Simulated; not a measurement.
# Br2Ho2O2, r2SCAN: a self-consistent calculation at fixed positions

Program: an electronic-structure code (development build), plane waves with its own PAW datasets. The cell is a slab in vacuum. It was generated, and needn't be a real material.

## Input

Lengths are in Å, energies in eV and positions fractional. Keys for the starting density, mixing and convergence are left out.

```yaml
crystal:
  lattice:
    - [3.883945, 0.0, 0.0]
    - [-0.227995, 3.959162, 0.0]
    - [0.0, 0.0, 16.090565]
  atoms:
    - { symbol: Br, position: [0.037086, 0.455679, 0.241926] }
    - { symbol: Br, position: [0.508945, 0.969487, 0.052278] }
    - { symbol: Ho, position: [0.090761, 0.419898, 0.495747] }
    - { symbol: Ho, position: [0.540306, 0.926718, 0.353813] }
    - { symbol: O, position: [0.077212, 0.972804, 0.425653] }
    - { symbol: O, position: [0.542126, 0.444794, 0.422216] }
kpoints:
  mp_grid: { grid: [5, 5, 1], shift: [0.5, 0.0, 0.0] }
magnetization:
  spin_polarized: false
scf:
  occupations: { method: fermi_dirac, width: 0.0371 }
  lower_state_search: standard
hamiltonian:
  pseudopotentials: { kind: paw }
  xc: r2scan
basis:
  ecutwfc: 500
```

## Result

- Free energy: -29386.1481 eV per cell, -4897.6913 eV per atom (its zero depends on the PAW datasets)
- Energy extrapolated to zero smearing: -29386.0443 eV per cell
- Valence electrons: 68
- k-points at the start of the run: 13
- Spin: not polarised

Electrons near each atom are the smooth valence density's integral over a sphere (radii in Å: Br 1.40, Ho 1.40, O 0.95). The spheres may overlap, only waves up to 11 Å⁻¹ are summed, and the values aren't ionic charges.

| Atom | Electrons |
|---|---|
| Br 1 | 6.04 |
| Br 2 | 5.75 |
| Ho 3 | 19.11 |
| Ho 4 | 18.90 |
| O 5 | 5.76 |
| O 6 | 5.75 |

Long-wave Fourier components of the smooth valence density, as the integral over the cell of the density times exp(-iG·r), in electrons:

| h k l | d, Å | Re | Im |
|---|---|---|---|
| 0 0 1 | 16.091 | -36.6 | -31.5 |
| 0 0 2 | 8.045 | 19.8 | 25.0 |
| 0 0 3 | 5.364 | -0.82 | -18.5 |
| 0 0 4 | 4.023 | 4.05 | 0.55 |
| 0 1 0 | 3.959 | 0.45 | -1.88 |
| 1 0 0 | 3.877 | -2.35 | -6.32 |
| 0 1 1 | 3.845 | 12.4 | -3.17 |
| 0 1 -1 | 3.845 | 4.58 | 12.7 |
| 1 0 1 | 3.770 | -5.70 | 16.2 |
| 1 0 -1 | 3.770 | -8.71 | -1.95 |
| 0 1 2 | 3.552 | -14.8 | 2.56 |
| 0 1 -2 | 3.552 | -4.95 | -18.2 |
| 1 0 2 | 3.493 | 7.48 | -20.3 |
| 1 0 -2 | 3.493 | 12.1 | 3.07 |

This state isn't known to be the ground state. Spin polarisation was switched off, and a magnetic state may lie much lower.
